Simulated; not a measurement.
# Cd4Si4Sm2, PBE: a self-consistent calculation at fixed positions

Program: an electronic-structure code (development build), plane waves with its own PAW datasets. The cell is disordered. It was generated, and needn't be a real material.

## Input

Lengths are in Å, energies in eV and positions fractional. Keys for the starting density, mixing and convergence are left out.

```yaml
crystal:
  lattice:
    - [4.654085, -0.853444, -0.540296]
    - [-0.343233, 7.273991, 0.278635]
    - [0.30458, -0.113226, 6.827236]
  atoms:
    - { symbol: Cd, position: [0.480033, 0.299716, 0.642222] }
    - { symbol: Cd, position: [0.532729, 0.630334, 0.91214] }
    - { symbol: Cd, position: [0.352139, 0.446912, 0.269446] }
    - { symbol: Cd, position: [0.75889, 0.137467, 0.35896] }
    - { symbol: Si, position: [0.391526, 0.95519, 0.973633] }
    - { symbol: Si, position: [0.021813, 0.437518, 0.565014] }
    - { symbol: Si, position: [0.38587, 0.81186, 0.297856] }
    - { symbol: Si, position: [0.903849, 0.606539, 0.250233] }
    - { symbol: Sm, position: [0.00065, 0.834328, 0.617921] }
    - { symbol: Sm, position: [0.973147, 0.204274, 0.930198] }
kpoints:
  mp_grid: { grid: [4, 3, 3], shift: [0.5, 0.0, 0.0] }
magnetization:
  spin_polarized: false
scf:
  occupations: { method: fermi_dirac }
  lower_state_search: "off"
hamiltonian:
  pseudopotentials: { kind: paw }
  xc: pbe
basis:
  ecutwfc: 420
```

## Result

- Free energy: -52039.6870 eV per cell, -5203.9687 eV per atom (its zero depends on the PAW datasets)
- Energy extrapolated to zero smearing: -52038.8746 eV per cell
- Valence electrons: 128
- k-points at the start of the run: 18
- Spin: not polarised

Electrons near each atom are the smooth valence density's integral over a sphere (radii in Å: Cd 1.40, Si 1.40, Sm 1.40). The spheres may overlap, only waves up to 11 Å⁻¹ are summed, and the values aren't ionic charges.

| Atom | Electrons |
|---|---|
| Cd 1 | 18.90 |
| Cd 2 | 18.77 |
| Cd 3 | 18.99 |
| Cd 4 | 18.84 |
| Si 5 | 3.25 |
| Si 6 | 3.38 |
| Si 7 | 3.32 |
| Si 8 | 3.27 |
| Sm 9 | 13.73 |
| Sm 10 | 13.74 |

Long-wave Fourier components of the smooth valence density, as its integral over the cell times exp(-iG·r), in electrons:

| h k l | d, Å | Re | Im |
|---|---|---|---|
| 0 1 0 | 7.093 | -13.8 | -20.8 |
| 0 0 1 | 6.820 | -8.02 | 2.36 |
| 0 1 1 | 4.927 | -16.2 | 15.3 |
| 0 1 -1 | 4.905 | -1.25 | 8.57 |
| 1 0 0 | 4.626 | -17.6 | 4.45 |
| 1 -1 0 | 4.357 | 22.4 | 15.5 |
| 1 0 -1 | 3.948 | -2.91 | -3.91 |
| 1 -1 -1 | 3.781 | -13.9 | 9.98 |
| 1 0 1 | 3.719 | -4.63 | -2.85 |
| 1 -1 1 | 3.571 | 32.2 | 34.4 |
| 0 2 0 | 3.547 | -15.3 | -6.74 |
| 1 1 0 | 3.524 | 32.6 | 21.6 |
| 0 0 2 | 3.410 | -6.78 | 14.7 |
| 1 1 -1 | 3.192 | -15.3 | -37.4 |

This state isn't known to be the ground state.
